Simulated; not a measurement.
# B4O12V4, PBE +U: a self-consistent calculation at fixed positions

Program: an electronic-structure code (development build), plane waves with its own PAW datasets. The cell matches entry 2310095 of the Crystallography Open Database, at 1.014 times its volume per atom.

## Input

Lengths are in Å, energies in eV and positions fractional. Keys for the starting density, mixing and convergence are left out.

```yaml
crystal:
  lattice:
    - [2.2973417, 1.32636945, 4.7959633]
    - [-2.2973417, 1.32636945, 4.7959633]
    - [0.0, -5.30547782, 9.59192659]
  atoms:
    - { symbol: B, position: [0.25, 0.25, 0.125] }
    - { symbol: B, position: [0.25, 0.25, 0.625] }
    - { symbol: B, position: [0.75, 0.75, 0.375] }
    - { symbol: B, position: [0.75, 0.75, 0.875] }
    - { symbol: O, position: [0.95, 0.25, 0.275] }
    - { symbol: O, position: [0.95, 0.25, 0.775] }
    - { symbol: O, position: [0.55, 0.95, 0.125] }
    - { symbol: O, position: [0.55, 0.95, 0.625] }
    - { symbol: O, position: [0.25, 0.55, 0.475] }
    - { symbol: O, position: [0.25, 0.55, 0.975] }
    - { symbol: O, position: [0.05, 0.75, 0.225] }
    - { symbol: O, position: [0.05, 0.75, 0.725] }
    - { symbol: O, position: [0.45, 0.05, 0.375] }
    - { symbol: O, position: [0.45, 0.05, 0.875] }
    - { symbol: O, position: [0.75, 0.45, 0.025] }
    - { symbol: O, position: [0.75, 0.45, 0.525] }
    - { symbol: V, position: [0.0, 0.0, 0.0] }
    - { symbol: V, position: [0.0, 0.0, 0.5] }
    - { symbol: V, position: [0.5, 0.5, 0.25] }
    - { symbol: V, position: [0.5, 0.5, 0.75] }
kpoints:
  mp_grid: { grid: [5, 5, 3], shift: [0.0, 0.0, 0.5] }
magnetization:
  spin_polarized: true
scf:
  occupations: { method: fermi_dirac, width: 0.0568 }
hamiltonian:
  pseudopotentials: { kind: paw }
  xc: pbe
  hubbard:
    projectors: all-electron-ortho-atomic
    sites: [{ species: V, l: d, u_eff: 3.17 }]
basis:
  ecutwfc: 420
```

## Result

- Free energy: -19091.6514 eV per cell, -954.5826 eV per atom (its zero depends on the PAW datasets)
- Energy extrapolated to zero smearing: -19091.6514 eV per cell
- Valence electrons: 136
- k-points at the start of the run: 24
- Spin: collinear
- Total spin moment of the cell: about 8.0 μB

Electrons near each atom are the smooth valence density's integral over a sphere (radii in Å: B 1.15, O 0.95, V 1.40). The spheres may overlap, only waves up to 11 Å⁻¹ are summed, and the values aren't ionic charges. The spin moments are the program's own, from other spheres that don't overlap.

| Atom | Electrons | Spin moment, μB |
|---|---|---|
| B 1 | 5.31 | 0.01 |
| B 2 | 5.31 | 0.01 |
| B 3 | 5.31 | 0.01 |
| B 4 | 5.31 | 0.01 |
| O 5 | 5.94 | -0.01 |
| O 6 | 5.94 | -0.01 |
| O 7 | 5.94 | -0.01 |
| O 8 | 5.94 | -0.01 |
| O 9 | 5.94 | -0.01 |
| O 10 | 5.94 | -0.01 |
| O 11 | 5.94 | -0.01 |
| O 12 | 5.94 | -0.01 |
| O 13 | 5.94 | -0.01 |
| O 14 | 5.94 | -0.01 |
| O 15 | 5.94 | -0.01 |
| O 16 | 5.94 | -0.01 |
| V 17 | 12.69 | 1.58 |
| V 18 | 12.69 | 1.58 |
| V 19 | 12.69 | 1.58 |
| V 20 | 12.69 | 1.58 |

Long-wave Fourier components of the smooth valence density, as its integral over the cell times exp(-iG·r), in electrons:

| h k l | d, Å | Re | Im |
|---|---|---|---|
| 1 0 2 | 3.482 | 22.8 | 0.00 |
| 0 1 2 | 3.482 | 22.8 | 0.00 |
| 1 1 0 | 3.482 | 22.8 | 0.00 |
| 2 1 2 | 2.668 | 40.5 | 0.00 |
| 1 2 2 | 2.668 | 40.5 | 0.00 |
| 1 1 4 | 2.668 | 40.5 | 0.00 |
| 2 2 4 | 2.398 | -20.9 | 0.00 |
| 1 -1 0 | 2.297 | 8.24 | 0.00 |
| 0 1 -2 | 2.297 | 8.24 | 0.00 |
| 1 0 -2 | 2.297 | 8.24 | 0.00 |
| 2 0 2 | 2.072 | -32.0 | 0.00 |
| 0 2 2 | 2.072 | 32.0 | 0.00 |
| 2 1 0 | 2.072 | 32.0 | 0.00 |
| 1 2 0 | 2.072 | -32.0 | 0.00 |

This state isn't known to be the ground state.
